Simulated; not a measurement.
# Cr2Te2, PBE: a self-consistent calculation at fixed positions

Program: an electronic-structure code (development build), plane waves with its own PAW datasets. The cell matches entry 1525990 of the Crystallography Open Database, at 0.978 times its volume per atom.

## Input

Lengths are in Å, energies in eV and positions fractional. Keys for the starting density, mixing and convergence are left out.

```yaml
crystal:
  lattice:
    - [3.761553, 0.0, 0.0]
    - [-1.880776, 3.257604, 0.0]
    - [0.0, 0.0, 5.756466]
  atoms:
    - { symbol: Cr, position: [0.0, 0.0, 0.0] }
    - { symbol: Cr, position: [0.0, 0.0, 0.5] }
    - { symbol: Te, position: [0.3333, 0.6667, 0.25] }
    - { symbol: Te, position: [0.6666, 0.3333, 0.75] }
kpoints:
  mp_grid: { grid: [6, 6, 3], shift: [0.0, 0.0, 0.5] }
magnetization:
  spin_polarized: false
scf:
  occupations: { method: fermi_dirac }
  lower_state_search: "off"
hamiltonian:
  pseudopotentials: { kind: paw }
  xc: pbe
basis:
  ecutwfc: 420
```

## Result

- Free energy: -20713.6844 eV per cell, -5178.4211 eV per atom (its zero depends on the PAW datasets)
- Energy extrapolated to zero smearing: -20713.5400 eV per cell
- Valence electrons: 60
- k-points at the start of the run: 26
- Spin: not polarised

Electrons near each atom are the smooth valence density's integral over a sphere (radii in Å: Cr 1.40, Te 1.40). The spheres may overlap, only waves up to 11 Å⁻¹ are summed, and the values aren't ionic charges.

| Atom | Electrons |
|---|---|
| Cr 1 | 13.70 |
| Cr 2 | 13.70 |
| Te 3 | 14.41 |
| Te 4 | 14.41 |

Long-wave Fourier components of the smooth valence density, as its integral over the cell times exp(-iG·r), in electrons:

| h k l | d, Å | Re | Im |
|---|---|---|---|
| 0 1 0 | 3.258 | 9.86 | 0.00 |
| 1 0 0 | 3.258 | 9.85 | 0.00 |
| 1 -1 0 | 3.258 | 9.85 | 0.00 |
| 0 0 2 | 2.878 | 0.27 | 0.00 |
| 0 1 1 | 2.835 | 15.4 | 0.00 |
| 0 1 -1 | 2.835 | -15.4 | 0.00 |
| 1 0 1 | 2.835 | -15.4 | 0.00 |
| 1 0 -1 | 2.835 | 15.4 | 0.00 |
| 1 -1 1 | 2.835 | 15.4 | 0.00 |
| 1 -1 -1 | 2.835 | -15.4 | 0.00 |
| 0 1 2 | 2.157 | 20.9 | 0.00 |
| 0 1 -2 | 2.157 | 20.9 | 0.00 |
| 1 0 2 | 2.157 | 20.9 | 0.00 |
| 1 0 -2 | 2.157 | 20.9 | 0.00 |

This state isn't known to be the ground state.
